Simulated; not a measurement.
# B6Si, r2SCAN: a self-consistent calculation at fixed positions

Program: an electronic-structure code (development build), plane waves with its own PAW datasets. The cell is a known structure type with other elements put in, at an estimated volume, with no exact symmetry. It was generated, and needn't be a real material.

## Input

Lengths are in Å, energies in eV and positions fractional. Keys for the starting density, mixing and convergence are left out.

```yaml
crystal:
  lattice:
    - [4.16714253, -0.0483629, -0.09417391]
    - [-0.0483629, 4.01104133, 0.03279523]
    - [-0.09417391, 0.03279523, 4.13880436]
  atoms:
    - { symbol: B, position: [0.213703, 0.509278, 0.582371] }
    - { symbol: B, position: [0.519225, 0.180923, 0.518144] }
    - { symbol: B, position: [0.814863, 0.500147, 0.559672] }
    - { symbol: B, position: [0.488767, 0.854377, 0.522984] }
    - { symbol: B, position: [0.504688, 0.535476, 0.230971] }
    - { symbol: B, position: [0.483661, 0.478598, 0.791436] }
    - { symbol: Si, position: [0.976555, 0.976932, 0.04299] }
kpoints:
  mp_grid: { grid: [4, 5, 4], shift: [0.0, 0.0, 0.0] }
magnetization:
  spin_polarized: false
scf:
  occupations: { method: fermi_dirac }
  lower_state_search: "off"
hamiltonian:
  pseudopotentials: { kind: paw }
  xc: r2scan
basis:
  ecutwfc: 500
```

## Result

- Free energy: -1570.9945 eV per cell, -224.4278 eV per atom (its zero depends on the PAW datasets)
- Energy extrapolated to zero smearing: -1570.9785 eV per cell
- Valence electrons: 22
- k-points at the start of the run: 42
- Spin: not polarised

Electrons near each atom are the smooth valence density's integral over a sphere (radii in Å: B 1.15, Si 1.40). The spheres may overlap, only waves up to 11 Å⁻¹ are summed, and the values aren't ionic charges.

| Atom | Electrons |
|---|---|
| B 1 | 3.73 |
| B 2 | 3.92 |
| B 3 | 3.35 |
| B 4 | 3.73 |
| B 5 | 3.14 |
| B 6 | 3.87 |
| Si 7 | 2.52 |

Long-wave Fourier components of the smooth valence density, as its integral over the cell times exp(-iG·r), in electrons:

| h k l | d, Å | Re | Im |
|---|---|---|---|
| 1 0 0 | 4.163 | -5.07 | 0.07 |
| 0 0 1 | 4.135 | -5.13 | 1.77 |
| 0 1 0 | 4.010 | -4.07 | 0.27 |
| 1 0 -1 | 3.002 | 1.92 | 0.27 |
| 1 -1 0 | 2.922 | 0.91 | 0.17 |
| 0 1 1 | 2.901 | 1.64 | -1.07 |
| 1 0 1 | 2.870 | 2.59 | -0.20 |
| 0 1 -1 | 2.857 | 0.72 | 1.47 |
| 1 1 0 | 2.855 | 1.30 | 0.54 |
| 1 -1 -1 | 2.436 | 2.60 | 0.60 |
| 1 1 -1 | 2.372 | 2.62 | 0.24 |
| 1 -1 1 | 2.340 | 2.33 | -0.27 |
| 1 1 1 | 2.328 | 1.26 | -0.40 |
| 2 0 0 | 2.082 | 1.67 | 0.27 |

This state isn't known to be the ground state.
